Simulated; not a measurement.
# Mn8Co2Rb4, r2SCAN: a self-consistent calculation at fixed positions

Program: an electronic-structure code (development build), plane waves with its own PAW datasets. The cell is a known structure type with other elements put in, at an estimated volume. It was generated, and needn't be a real material.

## Input

Lengths are in Å, energies in eV and positions fractional. Keys for the starting density, mixing and convergence are left out.

```yaml
crystal:
  lattice:
    - [8.654944, 0.0, 0.0]
    - [0.0, 6.788583, 0.0]
    - [-2.162044, 0.0, 6.005295]
  atoms:
    - { symbol: Mn, position: [0.9502, 0.25, 0.1354] }
    - { symbol: Mn, position: [0.0498, 0.75, 0.8646] }
    - { symbol: Co, position: [0.2144, 0.25, 0.3044] }
    - { symbol: Co, position: [0.7856, 0.75, 0.6956] }
    - { symbol: Rb, position: [0.0354, 0.25, 0.6963] }
    - { symbol: Rb, position: [0.9646, 0.75, 0.3037] }
    - { symbol: Mn, position: [0.3569, 0.25, 0.0813] }
    - { symbol: Mn, position: [0.6431, 0.75, 0.9187] }
    - { symbol: Rb, position: [0.5865, 0.25, 0.8019] }
    - { symbol: Rb, position: [0.4135, 0.75, 0.1981] }
    - { symbol: Mn, position: [0.2782, 0.996, 0.5203] }
    - { symbol: Mn, position: [0.7218, 0.496, 0.4797] }
    - { symbol: Mn, position: [0.7218, 0.004, 0.4797] }
    - { symbol: Mn, position: [0.2782, 0.504, 0.5203] }
kpoints:
  mp_grid: { grid: [3, 3, 3], shift: [0.5, 0.5, 0.0] }
magnetization:
  spin_polarized: false
scf:
  occupations: { method: cold, width: 0.1764 }
  lower_state_search: "off"
hamiltonian:
  pseudopotentials: { kind: paw }
  xc: r2scan
basis:
  ecutwfc: 500
```

## Result

- Free energy: -54564.1540 eV per cell, -3897.4396 eV per atom (its zero depends on the PAW datasets)
- Energy extrapolated to zero smearing: -54564.1913 eV per cell
- Valence electrons: 190
- k-points at the start of the run: 10
- Spin: not polarised

Electrons near each atom are the smooth valence density's integral over a sphere (radii in Å: Mn 1.40, Co 1.39, Rb 1.40). The spheres may overlap, only waves up to 11 Å⁻¹ are summed, and the values aren't ionic charges.

| Atom | Electrons |
|---|---|
| Mn 1 | 14.11 |
| Mn 2 | 14.11 |
| Co 3 | 17.24 |
| Co 4 | 17.24 |
| Rb 5 | 7.57 |
| Rb 6 | 7.57 |
| Mn 7 | 14.10 |
| Mn 8 | 14.10 |
| Rb 9 | 7.55 |
| Rb 10 | 7.55 |
| Mn 11 | 14.16 |
| Mn 12 | 14.16 |
| Mn 13 | 14.16 |
| Mn 14 | 14.16 |

Long-wave Fourier components of the smooth valence density, as its integral over the cell times exp(-iG·r), in electrons:

| h k l | d, Å | Re | Im |
|---|---|---|---|
| 1 0 0 | 8.143 | 8.41 | 0.00 |
| 0 0 1 | 6.005 | -23.1 | 0.00 |
| 1 0 -1 | 5.877 | 31.0 | 0.00 |
| 1 1 0 | 5.214 | -37.1 | 0.00 |
| 1 -1 0 | 5.214 | 37.1 | 0.00 |
| 0 1 1 | 4.498 | -36.1 | 0.00 |
| 0 1 -1 | 4.498 | 36.1 | 0.00 |
| 1 1 -1 | 4.443 | 14.4 | 0.00 |
| 1 -1 -1 | 4.443 | -14.4 | 0.00 |
| 1 0 1 | 4.201 | -25.9 | 0.00 |
| 2 0 0 | 4.072 | -41.5 | 0.00 |
| 2 0 -1 | 4.071 | 37.6 | 0.00 |
| 1 1 1 | 3.572 | -14.7 | 0.00 |
| 1 -1 1 | 3.572 | 14.7 | 0.00 |

This state isn't known to be the ground state.
